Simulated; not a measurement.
# WSb, r2SCAN: a self-consistent calculation at fixed positions

Program: an electronic-structure code (development build), plane waves with its own PAW datasets. The cell is a known structure type with other elements put in, at an estimated volume. It was generated, and needn't be a real material.

## Input

Lengths are in Å, energies in eV and positions fractional. Keys for the starting density, mixing and convergence are left out.

```yaml
crystal:
  lattice:
    - [3.59714218, 0.0, 0.0]
    - [-1.79857159, 3.11522121, 0.0]
    - [0.0, 0.0, 3.50846969]
  atoms:
    - { symbol: W, position: [0.0, 0.0, 0.0] }
    - { symbol: Sb, position: [0.66667, 0.33333, 0.5] }
kpoints:
  mp_grid: { grid: [6, 6, 5], shift: [0.0, 0.0, 0.0] }
magnetization:
  spin_polarized: false
scf:
  occupations: { method: fermi_dirac, width: 0.0408 }
  lower_state_search: "off"
hamiltonian:
  pseudopotentials: { kind: paw }
  xc: r2scan
basis:
  ecutwfc: 500
```

## Result

- Free energy: -16894.9461 eV per cell, -8447.4731 eV per atom (its zero depends on the PAW datasets)
- Energy extrapolated to zero smearing: -16894.9413 eV per cell
- Valence electrons: 29
- k-points at the start of the run: 21
- Spin: not polarised

Electrons near each atom are the smooth valence density's integral over a sphere (radii in Å: W 1.40, Sb 1.40). The spheres may overlap, only waves up to 11 Å⁻¹ are summed, and the values aren't ionic charges.

| Atom | Electrons |
|---|---|
| W 1 | 12.47 |
| Sb 2 | 13.52 |

Long-wave Fourier components of the smooth valence density, as its integral over the cell times exp(-iG·r), in electrons:

| h k l | d, Å | Re | Im |
|---|---|---|---|
| 0 0 1 | 3.509 | -1.35 | 0.00 |
| 0 1 0 | 3.115 | 3.07 | -7.90 |
| 1 0 0 | 3.115 | 3.07 | 7.90 |
| 1 -1 0 | 3.115 | 3.07 | -7.90 |
| 0 1 1 | 2.329 | 8.62 | 6.06 |
| 0 1 -1 | 2.329 | 8.62 | 6.06 |
| 1 0 1 | 2.329 | 8.62 | -6.06 |
| 1 0 -1 | 2.329 | 8.62 | -6.06 |
| 1 -1 1 | 2.329 | 8.62 | 6.06 |
| 1 -1 -1 | 2.329 | 8.62 | 6.06 |
| 1 -2 0 | 1.799 | 8.21 | 0.00 |
| 2 -1 0 | 1.799 | 8.21 | 0.00 |
| 1 1 0 | 1.799 | 8.21 | 0.00 |
| 0 0 2 | 1.754 | 7.70 | 0.00 |

This state isn't known to be the ground state.
